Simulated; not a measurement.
# Hf2Br6Cs2, r2SCAN: a self-consistent calculation at fixed positions

Program: an electronic-structure code (development build), plane waves with its own PAW datasets. The cell is a known structure type with other elements put in, at an estimated volume. It was generated, and needn't be a real material.

## Input

Lengths are in Å, energies in eV and positions fractional. Keys for the starting density, mixing and convergence are left out.

```yaml
crystal:
  lattice:
    - [3.822234, 6.620301, 0.0]
    - [-3.822234, 6.620301, 0.0]
    - [0.0, 0.0, 6.541649]
  atoms:
    - { symbol: Hf, position: [0.0, 0.0, 0.0] }
    - { symbol: Hf, position: [0.0, 0.0, 0.5] }
    - { symbol: Br, position: [0.153, 0.153, 0.25] }
    - { symbol: Br, position: [0.847, 0.306, 0.75] }
    - { symbol: Br, position: [0.694, 0.153, 0.25] }
    - { symbol: Br, position: [0.847, 0.847, 0.75] }
    - { symbol: Br, position: [0.153, 0.694, 0.25] }
    - { symbol: Br, position: [0.306, 0.847, 0.75] }
    - { symbol: Cs, position: [0.3333, 0.3334, 0.75] }
    - { symbol: Cs, position: [0.6666, 0.6667, 0.25] }
kpoints:
  mp_grid: { grid: [3, 3, 3], shift: [0.0, 0.0, 0.5] }
magnetization:
  spin_polarized: false
scf:
  occupations: { method: fermi_dirac, width: 0.0108 }
  lower_state_search: "off"
hamiltonian:
  pseudopotentials: { kind: paw }
  xc: r2scan
basis:
  ecutwfc: 500
```

## Result

- Free energy: -59607.5027 eV per cell, -5960.7503 eV per atom (its zero depends on the PAW datasets)
- Energy extrapolated to zero smearing: -59607.4973 eV per cell
- Valence electrons: 112
- k-points at the start of the run: 8
- Spin: not polarised

Electrons near each atom are the smooth valence density's integral over a sphere (radii in Å: Hf 1.40, Br 1.40, Cs 1.40). The spheres may overlap, only waves up to 11 Å⁻¹ are summed, and the values aren't ionic charges.

| Atom | Electrons |
|---|---|
| Hf 1 | 24.24 |
| Hf 2 | 24.24 |
| Br 3 | 6.26 |
| Br 4 | 6.26 |
| Br 5 | 6.26 |
| Br 6 | 6.26 |
| Br 7 | 6.26 |
| Br 8 | 6.26 |
| Cs 9 | 6.68 |
| Cs 10 | 6.68 |

Long-wave Fourier components of the smooth valence density, as its integral over the cell times exp(-iG·r), in electrons:

| h k l | d, Å | Re | Im |
|---|---|---|---|
| 0 1 0 | 6.620 | 49.6 | 0.00 |
| 1 0 0 | 6.620 | 49.6 | 0.00 |
| 1 1 0 | 6.620 | 49.6 | 0.00 |
| 0 1 1 | 4.653 | 2.48 | 0.00 |
| 0 1 -1 | 4.653 | -2.48 | 0.00 |
| 1 0 1 | 4.653 | 2.48 | 0.00 |
| 1 0 -1 | 4.653 | -2.48 | 0.00 |
| 1 1 1 | 4.653 | -2.49 | 0.00 |
| 1 1 -1 | 4.653 | 2.49 | 0.00 |
| 1 -1 0 | 3.822 | 41.0 | 0.01 |
| 1 2 0 | 3.822 | 41.0 | 0.00 |
| 2 1 0 | 3.822 | 41.0 | 0.00 |
| 0 2 0 | 3.310 | 23.7 | 0.00 |
| 2 0 0 | 3.310 | 23.7 | 0.00 |

This state isn't known to be the ground state.
